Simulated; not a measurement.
# NiSi2Tm, PBE: a self-consistent calculation at fixed positions

Program: an electronic-structure code (development build), plane waves with its own PAW datasets. The cell is a crystal's, with a point defect. It was generated, and needn't be a real material.

## Input

Lengths are in Å, energies in eV and positions fractional. Keys for the starting density, mixing and convergence are left out.

```yaml
crystal:
  lattice:
    - [0.022935, 3.879337, 0.0342]
    - [3.87065, 0.022935, -0.065623]
    - [2.026566, 1.909561, -4.658463]
  atoms:
    - { symbol: Ni, position: [0.753363, 0.262317, 0.490911] }
    - { symbol: Si, position: [0.382562, 0.381164, 0.285044] }
    - { symbol: Si, position: [0.660791, 0.587002, 0.719158] }
    - { symbol: Tm, position: [0.04316, 0.060509, 0.028991] }
kpoints:
  mp_grid: { grid: [5, 5, 4], shift: [0.5, 0.0, 0.0] }
magnetization:
  spin_polarized: false
scf:
  occupations: { method: fermi_dirac }
  lower_state_search: "off"
hamiltonian:
  pseudopotentials: { kind: paw }
  xc: pbe
basis:
  ecutwfc: 420
```

## Result

- Free energy: -20023.6757 eV per cell, -5005.9189 eV per atom (its zero depends on the PAW datasets)
- Energy extrapolated to zero smearing: -20023.4796 eV per cell
- Valence electrons: 49
- k-points at the start of the run: 51
- Spin: not polarised

Electrons near each atom are the smooth valence density's integral over a sphere (radii in Å: Ni 1.38, Si 1.40, Tm 1.40). The spheres may overlap, only waves up to 11 Å⁻¹ are summed, and the values aren't ionic charges.

| Atom | Electrons |
|---|---|
| Ni 1 | 18.43 |
| Si 2 | 3.66 |
| Si 3 | 3.64 |
| Tm 4 | 21.01 |

Long-wave Fourier components of the smooth valence density, as the integral over the cell of the density times exp(-iG·r), in electrons:

| h k l | d, Å | Re | Im |
|---|---|---|---|
| 0 0 1 | 4.640 | 1.95 | -4.37 |
| 0 1 1 | 3.615 | 13.6 | 5.34 |
| 1 0 0 | 3.602 | 14.9 | 10.4 |
| 1 0 1 | 3.556 | 14.1 | -22.0 |
| 0 1 0 | 3.528 | 12.3 | -21.3 |
| 1 1 1 | 2.756 | -1.46 | -10.6 |
| 1 -1 0 | 2.722 | 3.24 | 0.46 |
| 0 1 2 | 2.458 | 11.5 | -21.3 |
| 1 0 -1 | 2.440 | 13.5 | -13.3 |
| 1 0 2 | 2.397 | 10.5 | 3.63 |
| 1 -1 -1 | 2.387 | 24.5 | 4.00 |
| 1 1 2 | 2.382 | 18.7 | -11.3 |
| 0 1 -1 | 2.377 | 15.4 | 9.09 |
| 1 1 0 | 2.358 | 22.5 | -9.26 |

This state isn't known to be the ground state. Spin polarisation was switched off, and a magnetic state may lie much lower.
